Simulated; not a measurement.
# P2Ni2Y, r2SCAN: a self-consistent calculation at fixed positions

Program: an electronic-structure code (development build), plane waves with its own PAW datasets. The cell is strained, with displaced atoms. It was generated, and needn't be a real material.

## Input

Lengths are in Å, energies in eV and positions fractional. Keys for the starting density, mixing and convergence are left out.

```yaml
crystal:
  lattice:
    - [-0.018512, 3.826123, 0.02245]
    - [3.805867, -0.018512, 0.005516]
    - [1.887008, 1.876661, -4.578353]
  atoms:
    - { symbol: P, position: [0.373116, 0.380257, 0.262357] }
    - { symbol: P, position: [0.543994, 0.58365, 0.782703] }
    - { symbol: Ni, position: [0.725771, 0.221464, 0.509139] }
    - { symbol: Ni, position: [0.240609, 0.760498, 0.522173] }
    - { symbol: "Y", position: [0.05669, 0.982014, 0.981044] }
kpoints:
  mp_grid: { grid: [5, 5, 4], shift: [0.5, 0.5, 0.5] }
magnetization:
  spin_polarized: false
scf:
  occupations: { method: fermi_dirac, width: 0.0427 }
  lower_state_search: "off"
hamiltonian:
  pseudopotentials: { kind: paw }
  xc: r2scan
basis:
  ecutwfc: 500
```

## Result

- Free energy: -17072.9804 eV per cell, -3414.5961 eV per atom (its zero depends on the PAW datasets)
- Energy extrapolated to zero smearing: -17072.9768 eV per cell
- Valence electrons: 57
- k-points at the start of the run: 50
- Spin: not polarised

Electrons near each atom are the smooth valence density's integral over a sphere (radii in Å: P 1.39, Ni 1.38, Y 1.40). The spheres may overlap, only waves up to 11 Å⁻¹ are summed, and the values aren't ionic charges.

| Atom | Electrons |
|---|---|
| P 1 | 5.32 |
| P 2 | 5.48 |
| Ni 3 | 18.36 |
| Ni 4 | 18.45 |
| Y 5 | 9.16 |

Long-wave Fourier components of the smooth valence density, as the integral over the cell of the density times exp(-iG·r), in electrons:

| h k l | d, Å | Re | Im |
|---|---|---|---|
| 0 0 1 | 4.592 | -23.5 | 3.99 |
| 1 0 0 | 3.546 | 0.49 | -3.48 |
| 0 1 0 | 3.519 | 5.97 | 0.49 |
| 1 0 1 | 3.517 | 6.00 | -1.83 |
| 0 1 1 | 3.512 | -1.80 | 1.73 |
| 1 -1 0 | 2.711 | -19.0 | -2.96 |
| 1 1 1 | 2.685 | -18.2 | -1.57 |
| 1 0 -1 | 2.404 | 4.36 | -1.41 |
| 0 1 -1 | 2.389 | 2.87 | -0.07 |
| 0 1 2 | 2.382 | 9.75 | 0.40 |
| 1 0 2 | 2.377 | 2.16 | -0.20 |
| 1 -1 -1 | 2.341 | 26.7 | 1.48 |
| 1 1 0 | 2.329 | 27.2 | 3.12 |
| 1 -1 1 | 2.328 | 27.0 | -2.43 |

This state isn't known to be the ground state. Spin polarisation was switched off, and a magnetic state may lie much lower.
